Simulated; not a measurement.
# F2La2Se2, r2SCAN with spin-orbit coupling: a self-consistent calculation at fixed positions

Program: an electronic-structure code (development build), plane waves with its own PAW datasets. The cell is a known structure type with other elements put in, at an estimated volume. It was generated, and needn't be a real material.

## Input

Lengths are in Å, energies in eV and positions fractional. Keys for the starting density, mixing and convergence are left out.

```yaml
crystal:
  lattice:
    - [4.10324, 0.0, 0.0]
    - [0.0, 4.10324, 0.0]
    - [0.0, 0.0, 7.07915]
  atoms:
    - { symbol: F, position: [0.75, 0.25, 0.0] }
    - { symbol: F, position: [0.25, 0.75, 0.0] }
    - { symbol: La, position: [0.25, 0.25, 0.2305] }
    - { symbol: La, position: [0.75, 0.75, 0.7695] }
    - { symbol: Se, position: [0.25, 0.25, 0.648] }
    - { symbol: Se, position: [0.75, 0.75, 0.352] }
kpoints:
  mp_grid: { grid: [5, 5, 3], shift: [0.5, 0.5, 0.0] }
magnetization:
  noncollinear: true
  spin_orbit: true
scf:
  occupations: { method: fermi_dirac, width: 0.0214 }
hamiltonian:
  pseudopotentials: { kind: paw_fr }
  xc: r2scan
basis:
  ecutwfc: 500
```

## Result

- Free energy: -25084.5380 eV per cell, -4180.7563 eV per atom (its zero depends on the PAW datasets)
- Energy extrapolated to zero smearing: -25084.5380 eV per cell
- Valence electrons: 68
- k-points at the start of the run: 12
- Spin: spinor wavefunctions, with every site's spin moment under 0.01 μB

Electrons near each atom are the smooth valence density's integral over a sphere (radii in Å: F 0.96, La 1.40, Se 1.40). The spheres may overlap, only waves up to 11 Å⁻¹ are summed, and the values aren't ionic charges.

| Atom | Electrons |
|---|---|
| F 1 | 6.74 |
| F 2 | 6.74 |
| La 3 | 8.12 |
| La 4 | 8.12 |
| Se 5 | 15.24 |
| Se 6 | 15.24 |

Long-wave Fourier components of the smooth valence density, as its integral over the cell times exp(-iG·r), in electrons:

| h k l | d, Å | Re | Im |
|---|---|---|---|
| 0 0 1 | 7.079 | -2.23 | 0.00 |
| 0 1 1 | 3.550 | 9.35 | 0.00 |
| 0 1 -1 | 3.550 | -9.35 | 0.00 |
| 1 0 1 | 3.550 | 9.35 | 0.00 |
| 1 0 -1 | 3.550 | -9.35 | 0.00 |
| 0 0 2 | 3.540 | -4.96 | 0.00 |
| 1 1 0 | 2.901 | -18.2 | 0.00 |
| 1 -1 0 | 2.901 | 18.2 | 0.00 |
| 1 1 1 | 2.685 | 21.7 | 0.00 |
| 1 1 -1 | 2.685 | 21.7 | 0.00 |
| 1 -1 1 | 2.685 | -21.7 | 0.00 |
| 1 -1 -1 | 2.685 | -21.7 | 0.00 |
| 0 1 2 | 2.680 | -20.9 | 0.00 |
| 0 1 -2 | 2.680 | 20.9 | 0.00 |

This state isn't known to be the ground state.
